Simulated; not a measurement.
# PbO8Cu6, PBE +U: a self-consistent calculation at fixed positions

Program: an electronic-structure code (development build), plane waves with its own PAW datasets. The cell matches entry 2102005 of the Crystallography Open Database, at 1.022 times its volume per atom.

## Input

Lengths are in Å, energies in eV and positions fractional. Keys for the starting density, mixing and convergence are left out.

```yaml
crystal:
  lattice:
    - [0.0, 4.34239649, 4.34239649]
    - [4.34239649, 0.0, 4.34239649]
    - [4.34239649, 4.34239649, 0.0]
  atoms:
    - { symbol: Pb, position: [0.0, 0.0, 0.0] }
    - { symbol: O, position: [0.748, 0.252, 0.252] }
    - { symbol: O, position: [0.252, 0.748, 0.252] }
    - { symbol: O, position: [0.252, 0.748, 0.748] }
    - { symbol: O, position: [0.748, 0.252, 0.748] }
    - { symbol: O, position: [0.252, 0.252, 0.748] }
    - { symbol: O, position: [0.748, 0.748, 0.252] }
    - { symbol: O, position: [0.25, 0.25, 0.25] }
    - { symbol: O, position: [0.75, 0.75, 0.75] }
    - { symbol: Cu, position: [0.5, 0.0, 0.0] }
    - { symbol: Cu, position: [0.5, 0.0, 0.5] }
    - { symbol: Cu, position: [0.0, 0.5, 0.5] }
    - { symbol: Cu, position: [0.0, 0.5, 0.0] }
    - { symbol: Cu, position: [0.5, 0.5, 0.0] }
    - { symbol: Cu, position: [0.0, 0.0, 0.5] }
kpoints:
  mp_grid: { grid: [4, 4, 4], shift: [0.0, 0.0, 0.0] }
magnetization:
  spin_polarized: true
scf:
  occupations: { method: fermi_dirac }
hamiltonian:
  pseudopotentials: { kind: paw }
  xc: pbe
  hubbard:
    projectors: all-electron-ortho-atomic
    sites: [{ species: Cu, l: d, u_eff: 4.17 }]
basis:
  ecutwfc: 420
```

## Result

- Free energy: -56177.4186 eV per cell, -3745.1612 eV per atom (its zero depends on the PAW datasets)
- Energy extrapolated to zero smearing: -56177.2757 eV per cell
- Valence electrons: 176
- k-points at the start of the run: 8
- Spin: collinear, with every site's spin moment under 0.01 μB

Electrons near each atom are the smooth valence density's integral over a sphere (radii in Å: Pb 1.40, O 0.95, Cu 1.40). The spheres may overlap, only waves up to 11 Å⁻¹ are summed, and the values aren't ionic charges.

| Atom | Electrons |
|---|---|
| Pb 1 | 12.31 |
| O 2 | 5.60 |
| O 3 | 5.60 |
| O 4 | 5.60 |
| O 5 | 5.60 |
| O 6 | 5.60 |
| O 7 | 5.60 |
| O 8 | 5.59 |
| O 9 | 5.59 |
| Cu 10 | 18.51 |
| Cu 11 | 18.51 |
| Cu 12 | 18.51 |
| Cu 13 | 18.51 |
| Cu 14 | 18.51 |
| Cu 15 | 18.51 |

Long-wave Fourier components of the smooth valence density, as its integral over the cell times exp(-iG·r), in electrons:

| h k l | d, Å | Re | Im |
|---|---|---|---|
| 0 0 1 | 5.014 | 10.2 | 0.00 |
| 0 1 0 | 5.014 | 10.2 | 0.00 |
| 1 0 0 | 5.014 | 10.2 | 0.00 |
| 1 1 1 | 5.014 | 10.2 | 0.00 |
| 0 1 1 | 4.342 | -22.8 | 0.00 |
| 1 0 1 | 4.342 | -22.8 | 0.00 |
| 1 1 0 | 4.342 | -22.8 | 0.00 |
| 0 1 -1 | 3.071 | -21.6 | 0.00 |
| 1 0 -1 | 3.071 | -21.6 | 0.00 |
| 1 1 2 | 3.071 | -21.6 | 0.00 |
| 1 2 1 | 3.071 | -21.6 | 0.00 |
| 1 -1 0 | 3.071 | -21.6 | 0.00 |
| 2 1 1 | 3.071 | -21.6 | 0.00 |
| 0 1 2 | 2.619 | 6.49 | 0.00 |

This state isn't known to be the ground state.
